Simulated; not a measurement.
# Sc2Ca2Na2, HSE06: a self-consistent calculation at fixed positions

Program: an electronic-structure code (development build), plane waves with its own PAW datasets. The cell is a known structure type with other elements put in, then strained and with its atoms displaced. It was generated, and needn't be a real material.

## Input

Lengths are in Å, energies in eV and positions fractional. Keys for the starting density, mixing and convergence are left out.

```yaml
crystal:
  lattice:
    - [-0.02418, 4.287544, 0.061571]
    - [4.223592, -0.02418, -0.00736]
    - [2.113227, 2.018574, -8.15359]
  atoms:
    - { symbol: Sc, position: [0.487068, 0.004506, 0.002639] }
    - { symbol: Sc, position: [0.990811, 0.448285, 0.011887] }
    - { symbol: Ca, position: [0.306368, 0.347162, 0.360627] }
    - { symbol: Ca, position: [0.668596, 0.63471, 0.65516] }
    - { symbol: Na, position: [0.120802, 0.15727, 0.74075] }
    - { symbol: Na, position: [0.893801, 0.876541, 0.260352] }
kpoints:
  mp_grid: { grid: [3, 3, 1], shift: [0, 0, 0] }
magnetization:
  spin_polarized: false
scf:
  occupations: { method: fermi_dirac, width: 0.0602 }
hamiltonian:
  pseudopotentials: { kind: paw }
  xc: hse06
basis:
  ecutwfc: 420
```

## Result

The hybrid ran on the mesh above. Its free energy and density were then corrected to a 4×5×3 mesh, by adding the change that a PBE run showed between the two meshes.

- Free energy: -10876.1941 eV per cell, -1812.6990 eV per atom (its zero depends on the PAW datasets)
- Valence electrons: 60
- k-points at the start of the run: 5
- Spin: not polarised

Electrons near each atom are the smooth valence density's integral over a sphere (radii in Å: Sc 1.40, Ca 1.40, Na 1.40). The spheres may overlap, only waves up to 11 Å⁻¹ are summed, and the values aren't ionic charges.

| Atom | Electrons |
|---|---|
| Sc 1 | 9.49 |
| Sc 2 | 9.50 |
| Ca 3 | 8.41 |
| Ca 4 | 8.42 |
| Na 5 | 8.59 |
| Na 6 | 8.61 |

Long-wave Fourier components of the smooth valence density, as its integral over the cell times exp(-iG·r), in electrons:

| h k l | d, Å | Re | Im |
|---|---|---|---|
| 0 0 1 | 8.178 | 8.19 | -0.37 |
| 1 0 0 | 4.175 | 5.40 | -1.17 |
| 1 0 1 | 4.118 | 2.43 | -1.28 |
| 0 1 1 | 4.092 | 7.43 | -3.54 |
| 0 0 2 | 4.089 | -3.06 | -0.93 |
| 0 1 0 | 4.086 | 1.24 | -4.24 |
| 1 0 -1 | 3.417 | 2.12 | 2.16 |
| 0 1 2 | 3.344 | 1.35 | -0.95 |
| 0 1 -1 | 3.334 | 1.36 | -0.29 |
| 1 0 2 | 3.324 | 0.41 | -0.58 |
| 1 -1 0 | 3.025 | 11.8 | 1.96 |
| 1 1 1 | 2.991 | 11.8 | -3.16 |
| 1 -1 -1 | 2.858 | -18.3 | -0.11 |
| 1 1 0 | 2.825 | -16.1 | -3.04 |

This state isn't known to be the ground state.
